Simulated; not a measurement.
# Se7KP2Sn, a composed functional: a self-consistent calculation at fixed positions

Program: an electronic-structure code (development build), plane waves with its own PAW datasets. The cell is a known structure type with other elements put in, at an estimated volume. It was generated, and needn't be a real material.

## Input

Lengths are in Å, energies in eV and positions fractional. Keys for the starting density, mixing and convergence are left out.

```yaml
crystal:
  lattice:
    - [4.555025, 5.188989, 0.0]
    - [4.555025, -5.188989, 0.0]
    - [1.01782, 0.0, -6.49524]
  atoms:
    - { symbol: Se, position: [0.7083, 0.6281, 0.296] }
    - { symbol: Se, position: [0.3719, 0.2917, 0.704] }
    - { symbol: Se, position: [0.8905, 0.5137, 0.824] }
    - { symbol: Se, position: [0.4863, 0.1095, 0.176] }
    - { symbol: K, position: [0.916, 0.084, 0.5] }
    - { symbol: P, position: [0.9627, 0.6395, 0.0868] }
    - { symbol: P, position: [0.3605, 0.0373, 0.9132] }
    - { symbol: Sn, position: [0.5, 0.5, 0.0] }
    - { symbol: Se, position: [0.0375, 0.9625, 0.0] }
    - { symbol: Se, position: [0.1772, 0.5294, 0.2538] }
    - { symbol: Se, position: [0.4706, 0.8228, 0.7462] }
kpoints:
  mp_grid: { grid: [3, 3, 3], shift: [0.5, 0.5, 0.5] }
magnetization:
  spin_polarized: false
scf:
  occupations: { method: fermi_dirac, width: 0.049 }
  lower_state_search: "off"
hamiltonian:
  pseudopotentials: { kind: paw }
  xc:
    exchange: { pbe: { weight: 1.0, kappa: 0.82, mu: 0.135 } }
    correlation: pbe
basis:
  ecutwfc: 420
```

## Result

- Free energy: -46919.1893 eV per cell, -4265.3808 eV per atom (its zero depends on the PAW datasets)
- Energy extrapolated to zero smearing: -46919.1638 eV per cell
- Valence electrons: 145
- k-points at the start of the run: 10
- Spin: not polarised

Electrons near each atom are the smooth valence density's integral over a sphere (radii in Å: Se 1.40, K 1.40, P 1.39, Sn 1.40). The spheres may overlap, only waves up to 11 Å⁻¹ are summed, and the values aren't ionic charges.

| Atom | Electrons |
|---|---|
| Se 1 | 15.19 |
| Se 2 | 15.19 |
| Se 3 | 15.17 |
| Se 4 | 15.17 |
| K 5 | 7.79 |
| P 6 | 5.55 |
| P 7 | 5.55 |
| Sn 8 | 12.24 |
| Se 9 | 15.21 |
| Se 10 | 15.19 |
| Se 11 | 15.19 |

Long-wave Fourier components of the smooth valence density, as its integral over the cell times exp(-iG·r), in electrons:

| h k l | d, Å | Re | Im |
|---|---|---|---|
| 0 1 0 | 6.799 | -15.2 | 5.89 |
| 1 0 0 | 6.799 | -15.2 | -5.89 |
| 0 0 1 | 6.495 | 29.9 | 0.00 |
| 1 -1 0 | 5.189 | 11.7 | -16.9 |
| 0 1 1 | 4.998 | 4.91 | 11.6 |
| 1 0 1 | 4.998 | 4.91 | -11.6 |
| 1 1 0 | 4.500 | -17.3 | 0.00 |
| 0 1 -1 | 4.444 | -5.08 | -0.93 |
| 1 0 -1 | 4.444 | -5.08 | 0.93 |
| 1 -1 1 | 4.054 | 2.09 | -20.2 |
| 1 -1 -1 | 4.054 | 2.09 | -20.2 |
| 1 1 1 | 4.000 | 25.2 | 0.00 |
| 1 1 -1 | 3.457 | -9.28 | 0.00 |
| 0 2 0 | 3.400 | 30.4 | -16.7 |

This state isn't known to be the ground state.
